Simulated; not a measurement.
# Pr2O2I2, a composed functional: a self-consistent calculation at fixed positions

Program: an electronic-structure code (development build), plane waves with its own PAW datasets. The cell matches entry 1530611 of the Crystallography Open Database, at 0.998 times its volume per atom.

## Input

Lengths are in Å, energies in eV and positions fractional. Keys for the starting density, mixing and convergence are left out.

```yaml
crystal:
  lattice:
    - [4.08257, 0.0, 0.0]
    - [0.0, 4.08257, 0.0]
    - [0.0, 0.0, 9.154308]
  atoms:
    - { symbol: Pr, position: [0.0, 0.5, 0.131], spin: 2.0 }
    - { symbol: Pr, position: [0.5, 0.0, 0.869], spin: 2.0 }
    - { symbol: O, position: [0.0, 0.0, 0.0] }
    - { symbol: O, position: [0.5, 0.5, 0.0] }
    - { symbol: I, position: [0.0, 0.5, 0.672] }
    - { symbol: I, position: [0.5, 0.0, 0.328] }
kpoints:
  mp_grid: { grid: [3, 3, 1], shift: [0, 0, 0] }
magnetization:
  spin_polarized: true
scf:
  occupations: { method: fermi_dirac, width: 0.0104 }
hamiltonian:
  pseudopotentials: { kind: paw }
  xc: { preset: r2scan0, exx: 0.334 }
basis:
  ecutwfc: 500
```

## Result

The hybrid ran on the mesh above. Its free energy and density were then corrected to a 5×5×2 mesh, by adding the change that an r2SCAN run showed between the two meshes.

- Free energy: -30100.3385 eV per cell, -5016.7231 eV per atom (its zero depends on the PAW datasets)
- Valence electrons: 72
- k-points at the start of the run: 3
- Spin: collinear
- Total spin moment of the cell: about 4.0 μB

Electrons near each atom are the smooth valence density's integral over a sphere (radii in Å: Pr 1.40, O 0.95, I 1.40). The spheres may overlap, only waves up to 11 Å⁻¹ are summed, and the values aren't ionic charges. The spin moments are the program's own, from other spheres that don't overlap.

| Atom | Electrons | Spin moment, μB |
|---|---|---|
| Pr 1 | 10.32 | 1.93 |
| Pr 2 | 10.32 | 1.93 |
| O 3 | 5.77 | -0.03 |
| O 4 | 5.77 | -0.03 |
| I 5 | 15.17 | -0.01 |
| I 6 | 15.17 | -0.01 |

Long-wave Fourier components of the smooth valence density, as its integral over the cell times exp(-iG·r), in electrons:

| h k l | d, Å | Re | Im |
|---|---|---|---|
| 0 0 1 | 9.154 | 12.5 | 0.00 |
| 0 0 2 | 4.577 | -5.10 | 0.00 |
| 0 1 1 | 3.729 | 0.00 | -10.6 |
| 0 1 -1 | 3.729 | 0.00 | 10.6 |
| 1 0 1 | 3.729 | 0.00 | 10.6 |
| 1 0 -1 | 3.729 | 0.00 | -10.6 |
| 0 0 3 | 3.051 | 20.7 | 0.00 |
| 0 1 2 | 3.047 | 0.00 | 28.4 |
| 0 1 -2 | 3.047 | 0.00 | -28.4 |
| 1 0 2 | 3.047 | 0.00 | -28.4 |
| 1 0 -2 | 3.047 | 0.00 | 28.4 |
| 1 1 0 | 2.887 | -21.1 | 0.00 |
| 1 -1 0 | 2.887 | -21.1 | 0.00 |
| 1 1 1 | 2.753 | 10.7 | 0.00 |

This state isn't known to be the ground state. A hybrid can settle in a wrong state on a partly filled d or f shell, so these values are doubtful.
